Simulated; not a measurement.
# Si4S4Zr4, a composed functional: a self-consistent calculation at fixed positions

Program: an electronic-structure code (development build), plane waves with its own PAW datasets. The cell is strained, with displaced atoms. It was generated, and needn't be a real material.

## Input

Lengths are in Å, energies in eV and positions fractional. Keys for the starting density, mixing and convergence are left out.

```yaml
crystal:
  lattice:
    - [7.2041, -0.00753, 0.0279]
    - [-0.003765, 3.60474, 0.002509]
    - [0.031712, 0.005704, 8.194055]
  atoms:
    - { symbol: Si, position: [0.998399, 0.029314, 0.020889] }
    - { symbol: Si, position: [0.504395, 0.000293, 0.989475] }
    - { symbol: Si, position: [0.285496, 0.482367, 0.013364] }
    - { symbol: Si, position: [0.744071, 0.478577, 0.00496] }
    - { symbol: S, position: [0.992701, 0.529494, 0.633906] }
    - { symbol: S, position: [0.507899, 0.515554, 0.605608] }
    - { symbol: S, position: [0.251026, 0.958533, 0.349484] }
    - { symbol: S, position: [0.726792, 0.974893, 0.388797] }
    - { symbol: Zr, position: [0.04844, 0.475155, 0.279507] }
    - { symbol: Zr, position: [0.514662, 0.52871, 0.270268] }
    - { symbol: Zr, position: [0.242415, 0.06489, 0.732613] }
    - { symbol: Zr, position: [0.749046, 0.990289, 0.749481] }
kpoints:
  mp_grid: { grid: [3, 5, 3], shift: [0.0, 0.0, 0.0] }
magnetization:
  spin_polarized: false
scf:
  occupations: { method: fermi_dirac }
  lower_state_search: "off"
hamiltonian:
  pseudopotentials: { kind: paw }
  xc: { exchange: r2scan, correlation: pbe }
basis:
  ecutwfc: 500
```

## Result

- Free energy: -22972.5050 eV per cell, -1914.3754 eV per atom (its zero depends on the PAW datasets)
- Energy extrapolated to zero smearing: -22972.4671 eV per cell
- Valence electrons: 88
- k-points at the start of the run: 23
- Spin: not polarised

Electrons near each atom are the smooth valence density's integral over a sphere (radii in Å: Si 1.40, S 1.32, Zr 1.40). The spheres may overlap, only waves up to 11 Å⁻¹ are summed, and the values aren't ionic charges.

| Atom | Electrons |
|---|---|
| Si 1 | 3.45 |
| Si 2 | 3.76 |
| Si 3 | 3.63 |
| Si 4 | 3.61 |
| S 5 | 5.51 |
| S 6 | 5.45 |
| S 7 | 5.71 |
| S 8 | 5.48 |
| Zr 9 | 10.12 |
| Zr 10 | 10.14 |
| Zr 11 | 9.87 |
| Zr 12 | 10.00 |

Long-wave Fourier components of the smooth valence density, as its integral over the cell times exp(-iG·r), in electrons:

| h k l | d, Å | Re | Im |
|---|---|---|---|
| 0 0 1 | 8.194 | -6.03 | -0.92 |
| 1 0 0 | 7.204 | -1.66 | -1.44 |
| 1 0 1 | 5.431 | -3.32 | 1.83 |
| 1 0 -1 | 5.390 | 3.12 | -1.05 |
| 0 0 2 | 4.097 | -22.6 | 2.29 |
| 0 1 0 | 3.605 | -0.55 | -0.53 |
| 2 0 0 | 3.602 | -1.06 | -6.64 |
| 1 0 2 | 3.573 | -2.36 | 2.43 |
| 1 0 -2 | 3.550 | -0.64 | 3.54 |
| 2 0 1 | 3.307 | -6.11 | -13.8 |
| 0 1 1 | 3.301 | 4.35 | 14.9 |
| 0 1 -1 | 3.298 | -1.00 | -18.5 |
| 2 0 -1 | 3.288 | 3.38 | 17.9 |
| 1 -1 0 | 3.226 | 3.42 | 3.95 |

This state isn't known to be the ground state.
